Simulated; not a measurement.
# CuBr, a composed functional: a self-consistent calculation at fixed positions

Program: an electronic-structure code (development build), plane waves with its own PAW datasets. The cell is a crystal's, with a point defect. It was generated, and needn't be a real material.

## Input

Lengths are in Å, energies in eV and positions fractional. Keys for the starting density, mixing and convergence are left out.

```yaml
crystal:
  lattice:
    - [-0.006149, 2.901614, 2.914537]
    - [2.764426, 0.016501, 2.891887]
    - [2.7269, 2.841437, 0.054027]
  atoms:
    - { symbol: Cu, position: [0.998374, 0.027339, 0.984075], spin: 1.0 }
    - { symbol: Br, position: [0.25448, 0.246958, 0.275914] }
kpoints:
  mp_grid: { grid: [3, 3, 3], shift: [0, 0, 0] }
magnetization:
  spin_polarized: true
scf:
  occupations: { method: fermi_dirac }
hamiltonian:
  pseudopotentials: { kind: paw }
  xc:
    exchange: pbe
    correlation: pbe
    exx: { coeff: 0.273, omega: 0.2 }
basis:
  ecutwfc: 420
```

## Result

The hybrid ran on the mesh above. Its free energy and density were then corrected to a 6×6×6 mesh, by adding the change that a PBE run showed between the two meshes.

- Free energy: -9410.2407 eV per cell, -4705.1204 eV per atom (its zero depends on the PAW datasets)
- Valence electrons: 26
- k-points at the start of the run: 14
- Spin: collinear, with every site's spin moment under 0.01 μB

Electrons near each atom are the smooth valence density's integral over a sphere (radii in Å: Cu 1.40, Br 1.40). The spheres may overlap, only waves up to 11 Å⁻¹ are summed, and the values aren't ionic charges.

| Atom | Electrons |
|---|---|
| Cu 1 | 18.51 |
| Br 2 | 6.27 |

Long-wave Fourier components of the smooth valence density, as its integral over the cell times exp(-iG·r), in electrons:

| h k l | d, Å | Re | Im |
|---|---|---|---|
| 1 0 0 | 3.298 | 15.1 | -3.19 |
| 1 1 1 | 3.288 | 15.7 | 2.34 |
| 0 1 0 | 3.266 | 15.0 | -5.88 |
| 0 0 1 | 3.207 | 14.5 | -1.63 |
| 1 1 0 | 2.875 | 11.6 | -2.31 |
| 1 0 1 | 2.862 | 11.7 | 2.10 |
| 0 1 1 | 2.748 | 11.7 | -0.66 |
| 2 1 1 | 2.056 | 12.6 | -0.77 |
| 0 1 -1 | 2.002 | 11.9 | -2.99 |
| 1 -1 0 | 1.998 | 12.1 | 2.06 |
| 1 2 1 | 1.998 | 12.0 | -2.78 |
| 1 0 -1 | 1.976 | 12.1 | -0.95 |
| 1 1 2 | 1.967 | 12.0 | 0.24 |
| 2 2 1 | 1.742 | 9.94 | -2.47 |

This state isn't known to be the ground state.
